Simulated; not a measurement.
# Si4Cu4Er4, PBE: a self-consistent calculation at fixed positions

Program: an electronic-structure code (development build), plane waves with its own PAW datasets. The cell is strained, with displaced atoms. It was generated, and needn't be a real material.

## Input

Lengths are in Å, energies in eV and positions fractional. Keys for the starting density, mixing and convergence are left out.

```yaml
crystal:
  lattice:
    - [6.107915, 3.682509, -0.111813]
    - [-2.005813, 3.630274, -0.013286]
    - [3.969778, -0.05128, 7.49102]
  atoms:
    - { symbol: Si, position: [0.285122, 0.371527, 0.749549] }
    - { symbol: Si, position: [0.790381, 0.826862, 0.754606] }
    - { symbol: Si, position: [0.217082, 0.149258, 0.234149] }
    - { symbol: Si, position: [0.741116, 0.622214, 0.234407] }
    - { symbol: Cu, position: [0.024431, 0.621068, 0.261319] }
    - { symbol: Cu, position: [0.533048, 0.162644, 0.266854] }
    - { symbol: Cu, position: [0.459652, 0.881975, 0.744394] }
    - { symbol: Cu, position: [0.956615, 0.396985, 0.742089] }
    - { symbol: Er, position: [0.973718, 0.968623, 0.009925] }
    - { symbol: Er, position: [0.485203, 0.53458, 0.009222] }
    - { symbol: Er, position: [0.238912, 0.720881, 0.508669] }
    - { symbol: Er, position: [0.755875, 0.272507, 0.489042] }
kpoints:
  mp_grid: { grid: [3, 5, 3], shift: [0.5, 0.5, 0.5] }
magnetization:
  spin_polarized: false
scf:
  occupations: { method: fermi_dirac }
  lower_state_search: "off"
hamiltonian:
  pseudopotentials: { kind: paw }
  xc: pbe
basis:
  ecutwfc: 420
```

## Result

- Free energy: -77393.4721 eV per cell, -6449.4560 eV per atom (its zero depends on the PAW datasets)
- Energy extrapolated to zero smearing: -77392.3364 eV per cell
- Valence electrons: 180
- k-points at the start of the run: 23
- Spin: not polarised

Electrons near each atom are the smooth valence density's integral over a sphere (radii in Å: Si 1.40, Cu 1.40, Er 1.40). The spheres may overlap, only waves up to 11 Å⁻¹ are summed, and the values aren't ionic charges.

| Atom | Electrons |
|---|---|
| Si 1 | 3.43 |
| Si 2 | 3.68 |
| Si 3 | 3.48 |
| Si 4 | 3.67 |
| Cu 5 | 18.96 |
| Cu 6 | 18.69 |
| Cu 7 | 18.72 |
| Cu 8 | 18.91 |
| Er 9 | 20.06 |
| Er 10 | 20.02 |
| Er 11 | 19.99 |
| Er 12 | 20.00 |

Long-wave Fourier components of the smooth valence density, as its integral over the cell times exp(-iG·r), in electrons:

| h k l | d, Å | Re | Im |
|---|---|---|---|
| 0 0 1 | 7.537 | -3.98 | -2.59 |
| 1 0 0 | 6.519 | 2.59 | 2.78 |
| 1 0 1 | 6.367 | 1.36 | 0.47 |
| 1 0 -1 | 4.167 | -4.49 | 1.65 |
| 1 0 2 | 4.048 | -3.34 | -1.68 |
| 0 1 -1 | 4.002 | 11.8 | 5.87 |
| 0 1 0 | 3.991 | -10.4 | 5.53 |
| 0 0 2 | 3.769 | -4.67 | -1.28 |
| 1 1 0 | 3.643 | 25.4 | 6.53 |
| 2 0 1 | 3.562 | 30.4 | 6.03 |
| 1 -1 1 | 3.525 | 30.4 | -0.83 |
| 1 1 -1 | 3.306 | -45.2 | 6.05 |
| 2 0 0 | 3.260 | 48.2 | 12.0 |
| 1 1 1 | 3.254 | 47.7 | -4.21 |

This state isn't known to be the ground state.
